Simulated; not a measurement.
# Sn2S6, r2SCANh: a self-consistent calculation at fixed positions

Program: an electronic-structure code (development build), plane waves with its own PAW datasets. The cell is a known structure type with other elements put in, then strained and with its atoms displaced. It was generated, and needn't be a real material.

## Input

Lengths are in Å, energies in eV and positions fractional. Keys for the starting density, mixing and convergence are left out.

```yaml
crystal:
  lattice:
    - [5.581972, -0.030306, -0.033766]
    - [-0.030306, 5.653988, -0.034313]
    - [-0.033766, -0.034313, 5.659771]
  atoms:
    - { symbol: Sn, position: [0.983367, 0.013347, 0.03003] }
    - { symbol: Sn, position: [0.499938, 0.49377, 0.482046] }
    - { symbol: S, position: [0.271098, 0.989034, 0.514468] }
    - { symbol: S, position: [0.509721, 0.798585, 0.038327] }
    - { symbol: S, position: [0.75716, 0.986631, 0.509973] }
    - { symbol: S, position: [0.453963, 0.261347, 0.99235] }
    - { symbol: S, position: [0.010045, 0.523789, 0.764918] }
    - { symbol: S, position: [0.009613, 0.463238, 0.248003] }
kpoints:
  mp_grid: { grid: [2, 2, 2], shift: [0, 0, 0] }
magnetization:
  spin_polarized: false
scf:
  occupations: { method: fermi_dirac }
hamiltonian:
  pseudopotentials: { kind: paw }
  xc: r2scanh
basis:
  ecutwfc: 500
```

## Result

The hybrid ran on the mesh above. Its free energy and density were then corrected to a 3×3×3 mesh, by adding the change that an r2SCAN run showed between the two meshes.

- Free energy: -17505.6572 eV per cell, -2188.2071 eV per atom (its zero depends on the PAW datasets)
- Valence electrons: 64
- k-points at the start of the run: 8
- Spin: not polarised

Electrons near each atom are the smooth valence density's integral over a sphere (radii in Å: Sn 1.40, S 1.32). The spheres may overlap, only waves up to 11 Å⁻¹ are summed, and the values aren't ionic charges.

| Atom | Electrons |
|---|---|
| Sn 1 | 11.83 |
| Sn 2 | 11.82 |
| S 3 | 4.96 |
| S 4 | 4.97 |
| S 5 | 4.98 |
| S 6 | 4.98 |
| S 7 | 4.92 |
| S 8 | 5.01 |

Long-wave Fourier components of the smooth valence density, as its integral over the cell times exp(-iG·r), in electrons:

| h k l | d, Å | Re | Im |
|---|---|---|---|
| 0 0 1 | 5.659 | 0.22 | -3.63 |
| 0 1 0 | 5.653 | 1.24 | -1.28 |
| 1 0 0 | 5.581 | -0.28 | -0.39 |
| 0 1 -1 | 4.024 | 13.1 | -0.75 |
| 1 0 -1 | 3.998 | 12.5 | 0.19 |
| 1 -1 0 | 3.994 | 12.4 | 2.36 |
| 0 1 1 | 3.975 | 11.7 | -1.66 |
| 1 1 0 | 3.950 | 9.80 | 0.88 |
| 1 0 1 | 3.950 | 13.3 | 0.04 |
| 1 1 -1 | 3.266 | -0.01 | 2.38 |
| 1 -1 -1 | 3.263 | -2.26 | 4.30 |
| 1 -1 1 | 3.263 | 2.27 | -0.65 |
| 1 1 1 | 3.213 | -3.46 | -2.23 |
| 0 0 2 | 2.830 | 18.4 | -2.23 |

This state isn't known to be the ground state.
